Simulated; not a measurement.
# Lu2As2O8, r2SCAN: a self-consistent calculation at fixed positions

Program: an electronic-structure code (development build), plane waves with its own PAW datasets. The cell matches entry 9011135 of the Crystallography Open Database, at 1.040 times its volume per atom.

## Input

Lengths are in Å, energies in eV and positions fractional. Keys for the starting density, mixing and convergence are left out.

```yaml
crystal:
  lattice:
    - [-3.519934, 3.519934, 3.154213]
    - [3.519934, -3.519934, 3.154213]
    - [3.519934, 3.519934, -3.154213]
  atoms:
    - { symbol: Lu, position: [0.875, 0.125, 0.75] }
    - { symbol: Lu, position: [0.125, 0.875, 0.25] }
    - { symbol: As, position: [0.625, 0.375, 0.25] }
    - { symbol: As, position: [0.375, 0.625, 0.75] }
    - { symbol: O, position: [0.6322, 0.1989, 0.4333] }
    - { symbol: O, position: [0.1989, 0.2656, 0.5667] }
    - { symbol: O, position: [0.2656, 0.1989, 0.0667] }
    - { symbol: O, position: [0.1989, 0.6322, 0.9333] }
    - { symbol: O, position: [0.3678, 0.8011, 0.5667] }
    - { symbol: O, position: [0.8011, 0.3678, 0.0667] }
    - { symbol: O, position: [0.7344, 0.8011, 0.9333] }
    - { symbol: O, position: [0.8011, 0.7344, 0.4333] }
kpoints:
  mp_grid: { grid: [4, 4, 4], shift: [0.0, 0.0, 0.0] }
magnetization:
  spin_polarized: false
scf:
  occupations: { method: cold, width: 0.0723 }
  lower_state_search: "off"
hamiltonian:
  pseudopotentials: { kind: paw }
  xc: r2scan
basis:
  ecutwfc: 500
```

## Result

- Free energy: -43775.3222 eV per cell, -3647.9435 eV per atom (its zero depends on the PAW datasets)
- Energy extrapolated to zero smearing: -43775.3222 eV per cell
- Valence electrons: 128
- k-points at the start of the run: 13
- Spin: not polarised

Electrons near each atom are the smooth valence density's integral over a sphere (radii in Å: Lu 1.40, As 1.40, O 0.95). The spheres may overlap, only waves up to 11 Å⁻¹ are summed, and the values aren't ionic charges.

| Atom | Electrons |
|---|---|
| Lu 1 | 22.85 |
| Lu 2 | 22.85 |
| As 3 | 16.63 |
| As 4 | 16.63 |
| O 5 | 5.83 |
| O 6 | 5.83 |
| O 7 | 5.83 |
| O 8 | 5.83 |
| O 9 | 5.83 |
| O 10 | 5.83 |
| O 11 | 5.83 |
| O 12 | 5.83 |

Long-wave Fourier components of the smooth valence density, as its integral over the cell times exp(-iG·r), in electrons:

| h k l | d, Å | Re | Im |
|---|---|---|---|
| 1 0 -1 | 4.698 | 10.7 | 0.00 |
| 0 1 0 | 4.698 | 10.7 | 0.00 |
| 0 1 -1 | 4.698 | -10.7 | 0.00 |
| 1 0 0 | 4.698 | 10.7 | 0.00 |
| 1 -1 -1 | 3.520 | 64.9 | 0.00 |
| 1 -1 1 | 3.520 | -64.9 | 0.00 |
| 0 1 1 | 2.817 | -0.18 | 0.00 |
| 0 1 -2 | 2.817 | 0.18 | 0.00 |
| 1 0 -2 | 2.817 | 0.18 | 0.00 |
| 1 -2 0 | 2.817 | 0.18 | 0.00 |
| 1 -2 1 | 2.817 | 0.18 | 0.00 |
| 2 -1 0 | 2.817 | 0.18 | 0.00 |
| 2 -1 -1 | 2.817 | -0.18 | 0.00 |
| 1 0 1 | 2.817 | 0.18 | 0.00 |

This state isn't known to be the ground state.
